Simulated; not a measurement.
# Li4CrWCl8, PBE: a self-consistent calculation at fixed positions

Program: an electronic-structure code (development build), plane waves with its own PAW datasets. The cell is a crystal's, with a point defect. It was generated, and needn't be a real material.

## Input

Lengths are in Å, energies in eV and positions fractional. Keys for the starting density, mixing and convergence are left out.

```yaml
crystal:
  lattice:
    - [-7.847034, -0.496175, 0.028341]
    - [3.320067, -3.588188, 4.991595]
    - [-3.358783, 3.529431, 4.973985]
  atoms:
    - { symbol: Li, position: [0.768107, 0.822049, 0.803209] }
    - { symbol: Li, position: [0.25599, 0.186869, 0.182116] }
    - { symbol: Li, position: [0.999732, 0.496268, 0.50435] }
    - { symbol: Li, position: [0.475559, 0.497248, 0.515821] }
    - { symbol: Cr, position: [0.497656, 0.007185, 0.50183] }
    - { symbol: W, position: [0.014083, 0.51109, 0.996176] }
    - { symbol: Cl, position: [0.001024, 0.252771, 0.748783] }
    - { symbol: Cl, position: [0.501473, 0.751244, 0.267581] }
    - { symbol: Cl, position: [0.99859, 0.750811, 0.242681] }
    - { symbol: Cl, position: [0.504989, 0.243838, 0.73134] }
    - { symbol: Cl, position: [0.0042, 0.266607, 0.247702] }
    - { symbol: Cl, position: [0.483687, 0.260843, 0.279136] }
    - { symbol: Cl, position: [0.001416, 0.72726, 0.7454] }
    - { symbol: Cl, position: [0.50357, 0.745559, 0.738011] }
kpoints:
  mp_grid: { grid: [3, 3, 3], shift: [0.0, 0.0, 0.5] }
magnetization:
  spin_polarized: false
scf:
  occupations: { method: fermi_dirac }
  lower_state_search: "off"
hamiltonian:
  pseudopotentials: { kind: paw }
  xc: pbe
total_charge: -1
basis:
  ecutwfc: 420
```

## Result

- Free energy: -23223.3420 eV per cell, -1658.8101 eV per atom (its zero depends on the PAW datasets)
- Energy extrapolated to zero smearing: -23223.0328 eV per cell
- Valence electrons: 97
- k-points at the start of the run: 14
- Spin: not polarised

Electrons near each atom are the smooth valence density's integral over a sphere (radii in Å: Li 1.40, Cr 1.40, W 1.40, Cl 1.28). The spheres may overlap, only waves up to 11 Å⁻¹ are summed, and the values aren't ionic charges.

| Atom | Electrons |
|---|---|
| Li 1 | 3.10 |
| Li 2 | 3.20 |
| Li 3 | 2.80 |
| Li 4 | 2.92 |
| Cr 5 | 13.17 |
| W 6 | 12.40 |
| Cl 7 | 6.28 |
| Cl 8 | 6.27 |
| Cl 9 | 6.29 |
| Cl 10 | 6.29 |
| Cl 11 | 6.37 |
| Cl 12 | 6.33 |
| Cl 13 | 6.40 |
| Cl 14 | 6.30 |

Long-wave Fourier components of the smooth valence density, as its integral over the cell times exp(-iG·r), in electrons:

| h k l | d, Å | Re | Im |
|---|---|---|---|
| 1 0 1 | 6.099 | 21.9 | -0.39 |
| 1 -1 0 | 6.068 | -20.1 | -0.20 |
| 1 0 0 | 6.061 | -0.66 | -2.05 |
| 0 1 0 | 6.037 | -3.97 | 0.08 |
| 0 0 1 | 5.973 | -6.55 | 0.86 |
| 0 1 1 | 4.982 | -20.8 | 1.65 |
| 1 -1 1 | 4.879 | 0.89 | -0.72 |
| 1 1 1 | 3.874 | -1.36 | 0.48 |
| 2 -1 1 | 3.841 | -19.8 | 0.95 |
| 1 -1 -1 | 3.825 | 4.15 | 2.21 |
| 0 1 -1 | 3.762 | -11.5 | 1.78 |
| 2 0 1 | 3.532 | -8.16 | -1.64 |
| 2 -1 0 | 3.507 | -5.39 | 1.19 |
| 1 -2 0 | 3.493 | 1.35 | -0.53 |

This state isn't known to be the ground state.
